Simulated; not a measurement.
# Pd4Sr2, r2SCAN: a self-consistent calculation at fixed positions

Program: an electronic-structure code (development build), plane waves with its own PAW datasets. The cell is strained, with displaced atoms. It was generated, and needn't be a real material.

## Input

Lengths are in Å, energies in eV and positions fractional. Keys for the starting density, mixing and convergence are left out.

```yaml
crystal:
  lattice:
    - [-0.006746, 3.775243, 3.764161]
    - [3.748323, 0.000386, 3.75703]
    - [3.734946, 3.754734, 0.013763]
  atoms:
    - { symbol: Pd, position: [0.629034, 0.639253, 0.595175] }
    - { symbol: Pd, position: [0.152867, 0.619517, 0.63004] }
    - { symbol: Pd, position: [0.630327, 0.631329, 0.097469] }
    - { symbol: Pd, position: [0.642859, 0.109852, 0.639977] }
    - { symbol: Sr, position: [0.986163, 0.002235, 0.014661] }
    - { symbol: Sr, position: [0.26738, 0.217464, 0.282317] }
kpoints:
  mp_grid: { grid: [4, 4, 4], shift: [0.0, 0.0, 0.0] }
magnetization:
  spin_polarized: false
scf:
  occupations: { method: fermi_dirac, width: 0.0356 }
  lower_state_search: "off"
hamiltonian:
  pseudopotentials: { kind: paw }
  xc: r2scan
basis:
  ecutwfc: 500
```

## Result

- Free energy: -35056.0341 eV per cell, -5842.6723 eV per atom (its zero depends on the PAW datasets)
- Energy extrapolated to zero smearing: -35056.0259 eV per cell
- Valence electrons: 92
- k-points at the start of the run: 36
- Spin: not polarised

Electrons near each atom are the smooth valence density's integral over a sphere (radii in Å: Pd 1.40, Sr 1.40). The spheres may overlap, only waves up to 11 Å⁻¹ are summed, and the values aren't ionic charges.

| Atom | Electrons |
|---|---|
| Pd 1 | 17.61 |
| Pd 2 | 17.58 |
| Pd 3 | 17.60 |
| Pd 4 | 17.60 |
| Sr 5 | 8.24 |
| Sr 6 | 8.25 |

Long-wave Fourier components of the smooth valence density, as its integral over the cell times exp(-iG·r), in electrons:

| h k l | d, Å | Re | Im |
|---|---|---|---|
| 1 0 0 | 4.348 | -14.9 | 14.7 |
| 1 1 1 | 4.338 | -15.7 | -11.3 |
| 0 1 0 | 4.338 | -10.7 | 16.0 |
| 0 0 1 | 4.317 | -14.1 | 14.6 |
| 1 0 1 | 3.765 | 0.60 | 1.81 |
| 1 1 0 | 3.754 | -0.41 | -0.14 |
| 0 1 1 | 3.745 | -0.49 | -0.68 |
| 2 1 1 | 2.666 | 8.07 | 0.88 |
| 1 -1 0 | 2.662 | 8.03 | 4.29 |
| 1 2 1 | 2.654 | 7.64 | -0.20 |
| 0 1 -1 | 2.651 | 7.42 | -0.09 |
| 1 0 -1 | 2.649 | 7.76 | 2.30 |
| 1 1 2 | 2.648 | 7.85 | -11.4 |
| 2 0 1 | 2.275 | 20.2 | 10.7 |

This state isn't known to be the ground state.
